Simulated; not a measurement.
# N6Th3Li6, PBE: a self-consistent calculation at fixed positions

Program: an electronic-structure code (development build), plane waves with its own PAW datasets. The cell matches entry 1527914 of the Crystallography Open Database, at 1.025 times its volume per atom.

## Input

Lengths are in Å, energies in eV and positions fractional. Keys for the starting density, mixing and convergence are left out.

```yaml
crystal:
  lattice:
    - [3.225893, 5.58741, 0.0]
    - [-3.225893, 5.58741, 0.0]
    - [0.0, 0.0, 5.593632]
  atoms:
    - { symbol: "N", position: [0.34, 0.67, 0.27] }
    - { symbol: "N", position: [0.99, 0.34, 0.27] }
    - { symbol: "N", position: [0.67, 0.99, 0.27] }
    - { symbol: "N", position: [0.66, 0.33, 0.73] }
    - { symbol: "N", position: [0.01, 0.66, 0.73] }
    - { symbol: "N", position: [0.33, 0.01, 0.73] }
    - { symbol: Th, position: [0.0, 0.0, 0.0] }
    - { symbol: Th, position: [0.3333, 0.3334, 0.02] }
    - { symbol: Th, position: [0.6667, 0.6666, 0.98] }
    - { symbol: Li, position: [0.35, 0.68, 0.63] }
    - { symbol: Li, position: [0.97, 0.35, 0.63] }
    - { symbol: Li, position: [0.68, 0.97, 0.63] }
    - { symbol: Li, position: [0.65, 0.32, 0.37] }
    - { symbol: Li, position: [0.03, 0.65, 0.37] }
    - { symbol: Li, position: [0.32, 0.03, 0.37] }
kpoints:
  mp_grid: { grid: [3, 3, 3], shift: [0.0, 0.0, 0.0] }
magnetization:
  spin_polarized: false
scf:
  occupations: { method: fermi_dirac }
  lower_state_search: "off"
hamiltonian:
  pseudopotentials: { kind: paw }
  xc: pbe
basis:
  ecutwfc: 420
```

## Result

- Free energy: -43245.2651 eV per cell, -2883.0177 eV per atom (its zero depends on the PAW datasets)
- Energy extrapolated to zero smearing: -43245.2650 eV per cell
- Valence electrons: 84
- k-points at the start of the run: 14
- Spin: not polarised

Electrons near each atom are the smooth valence density's integral over a sphere (radii in Å: N 1.02, Th 1.40, Li 1.40). The spheres may overlap, only waves up to 11 Å⁻¹ are summed, and the values aren't ionic charges.

| Atom | Electrons |
|---|---|
| N 1 | 4.72 |
| N 2 | 4.72 |
| N 3 | 4.72 |
| N 4 | 4.72 |
| N 5 | 4.72 |
| N 6 | 4.72 |
| Th 7 | 8.55 |
| Th 8 | 8.58 |
| Th 9 | 8.58 |
| Li 10 | 3.32 |
| Li 11 | 3.32 |
| Li 12 | 3.32 |
| Li 13 | 3.32 |
| Li 14 | 3.32 |
| Li 15 | 3.32 |

Long-wave Fourier components of the smooth valence density, as its integral over the cell times exp(-iG·r), in electrons:

| h k l | d, Å | Re | Im |
|---|---|---|---|
| 0 0 1 | 5.594 | 11.1 | 0.00 |
| 0 1 0 | 5.587 | -0.35 | 0.00 |
| 1 0 0 | 5.587 | -0.34 | 0.00 |
| 1 1 0 | 5.587 | -0.34 | 0.00 |
| 0 1 1 | 3.953 | -1.26 | 0.00 |
| 0 1 -1 | 3.953 | 1.55 | 0.00 |
| 1 0 1 | 3.953 | -1.25 | 0.00 |
| 1 0 -1 | 3.953 | 1.56 | 0.00 |
| 1 1 1 | 3.953 | 1.56 | 0.00 |
| 1 1 -1 | 3.953 | -1.25 | 0.00 |
| 1 -1 0 | 3.226 | -3.74 | 0.00 |
| 1 2 0 | 3.226 | -3.74 | 0.00 |
| 2 1 0 | 3.226 | -3.74 | 0.00 |
| 0 0 2 | 2.797 | -9.83 | 0.00 |

This state isn't known to be the ground state.
